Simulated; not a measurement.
# Sn2Ce6, PBE: a self-consistent calculation at fixed positions

Program: an electronic-structure code (development build), plane waves with its own PAW datasets. The cell is a known structure type with other elements put in, then strained and with its atoms displaced. It was generated, and needn't be a real material.

## Input

Lengths are in Å, energies in eV and positions fractional. Keys for the starting density, mixing and convergence are left out.

```yaml
crystal:
  lattice:
    - [7.337521, 0.011749, 0.029552]
    - [-3.658585, 6.333618, -0.009255]
    - [0.022872, 0.004935, 5.726827]
  atoms:
    - { symbol: Sn, position: [0.331735, 0.667698, 0.26005] }
    - { symbol: Sn, position: [0.664988, 0.340896, 0.724004] }
    - { symbol: Ce, position: [0.826986, 0.634931, 0.258144] }
    - { symbol: Ce, position: [0.206661, 0.813851, 0.738067] }
    - { symbol: Ce, position: [0.33666, 0.168938, 0.242584] }
    - { symbol: Ce, position: [0.170817, 0.358013, 0.745294] }
    - { symbol: Ce, position: [0.842434, 0.180001, 0.25239] }
    - { symbol: Ce, position: [0.647248, 0.815083, 0.764965] }
kpoints:
  mp_grid: { grid: [3, 3, 3], shift: [0.5, 0.0, 0.0] }
magnetization:
  spin_polarized: false
scf:
  occupations: { method: fermi_dirac }
  lower_state_search: "off"
hamiltonian:
  pseudopotentials: { kind: paw }
  xc: pbe
basis:
  ecutwfc: 420
```

## Result

- Free energy: -51504.0958 eV per cell, -6438.0120 eV per atom (its zero depends on the PAW datasets)
- Energy extrapolated to zero smearing: -51503.3796 eV per cell
- Valence electrons: 100
- k-points at the start of the run: 14
- Spin: not polarised

Electrons near each atom are the smooth valence density's integral over a sphere (radii in Å: Sn 1.40, Ce 1.40). The spheres may overlap, only waves up to 11 Å⁻¹ are summed, and the values aren't ionic charges.

| Atom | Electrons |
|---|---|
| Sn 1 | 12.24 |
| Sn 2 | 12.21 |
| Ce 3 | 9.34 |
| Ce 4 | 9.38 |
| Ce 5 | 9.33 |
| Ce 6 | 9.38 |
| Ce 7 | 9.35 |
| Ce 8 | 9.35 |

Long-wave Fourier components of the smooth valence density, as its integral over the cell times exp(-iG·r), in electrons:

| h k l | d, Å | Re | Im |
|---|---|---|---|
| 1 0 0 | 6.359 | -6.17 | -1.83 |
| 1 -1 0 | 6.342 | -7.79 | 1.65 |
| 0 1 0 | 6.340 | -8.78 | 0.65 |
| 0 0 1 | 5.727 | -2.97 | -0.15 |
| 1 0 1 | 4.272 | -4.12 | -3.02 |
| 1 -1 1 | 4.263 | 4.83 | 0.71 |
| 0 1 1 | 4.253 | 4.59 | -0.43 |
| 0 1 -1 | 4.246 | -1.01 | 1.77 |
| 1 0 -1 | 4.239 | 4.38 | 2.32 |
| 1 -1 -1 | 4.237 | -1.12 | 2.59 |
| 2 -1 0 | 3.669 | 8.26 | 3.93 |
| 1 1 0 | 3.667 | 7.46 | -3.54 |
| 1 -2 0 | 3.657 | 8.47 | 3.27 |
| 2 0 0 | 3.180 | -23.9 | 1.37 |

This state isn't known to be the ground state.
